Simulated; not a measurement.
# RbGa2Yb, PBE with spin-orbit coupling: a self-consistent calculation at fixed positions

Program: an electronic-structure code (development build), plane waves with its own PAW datasets. The cell is a known structure type with other elements put in, at an estimated volume. It was generated, and needn't be a real material.

## Input

Lengths are in Å, energies in eV and positions fractional. Keys for the starting density, mixing and convergence are left out.

```yaml
crystal:
  lattice:
    - [1.859377, 3.220528, 0.0]
    - [-1.859377, 3.220528, 0.0]
    - [0.0, -2.147019, 6.994017]
  atoms:
    - { symbol: Rb, position: [0.0, 0.0, 0.0] }
    - { symbol: Ga, position: [0.223, 0.223, 0.669] }
    - { symbol: Ga, position: [0.777, 0.777, 0.331] }
    - { symbol: Yb, position: [0.5, 0.5, 0.5] }
kpoints:
  mp_grid: { grid: [6, 6, 3], shift: [0.5, 0.5, 0.0] }
magnetization:
  noncollinear: true
  spin_orbit: true
scf:
  occupations: { method: fermi_dirac }
hamiltonian:
  pseudopotentials: { kind: paw_fr }
  xc: pbe
basis:
  ecutwfc: 420
```

## Result

- Free energy: -24640.8226 eV per cell, -6160.2057 eV per atom (its zero depends on the PAW datasets)
- Energy extrapolated to zero smearing: -24640.7604 eV per cell
- Valence electrons: 59
- k-points at the start of the run: 33
- Spin: spinor wavefunctions, with every site's spin moment under 0.01 μB

Electrons near each atom are the smooth valence density's integral over a sphere (radii in Å: Rb 1.40, Ga 1.40, Yb 1.40). The spheres may overlap, only waves up to 11 Å⁻¹ are summed, and the values aren't ionic charges.

| Atom | Electrons |
|---|---|
| Rb 1 | 7.61 |
| Ga 2 | 12.42 |
| Ga 3 | 12.42 |
| Yb 4 | 22.76 |

Long-wave Fourier components of the smooth valence density, as its integral over the cell times exp(-iG·r), in electrons:

| h k l | d, Å | Re | Im |
|---|---|---|---|
| 0 0 1 | 6.994 | -26.3 | 0.00 |
| 0 0 2 | 3.497 | 12.4 | 0.00 |
| 0 1 0 | 3.183 | -9.27 | 0.00 |
| 1 0 0 | 3.183 | -9.27 | 0.00 |
| 1 1 -1 | 3.183 | -9.27 | 0.00 |
| 0 1 -1 | 3.079 | 3.60 | 0.00 |
| 1 0 -1 | 3.079 | 3.60 | 0.00 |
| 1 1 0 | 3.079 | 3.61 | 0.00 |
| 0 1 1 | 2.744 | 32.5 | 0.00 |
| 1 0 1 | 2.744 | 32.5 | 0.00 |
| 1 1 -2 | 2.744 | 32.5 | 0.00 |
| 0 1 -2 | 2.555 | 0.93 | 0.00 |
| 1 0 -2 | 2.555 | 0.93 | 0.00 |
| 1 1 1 | 2.555 | 0.92 | 0.00 |

This state isn't known to be the ground state.
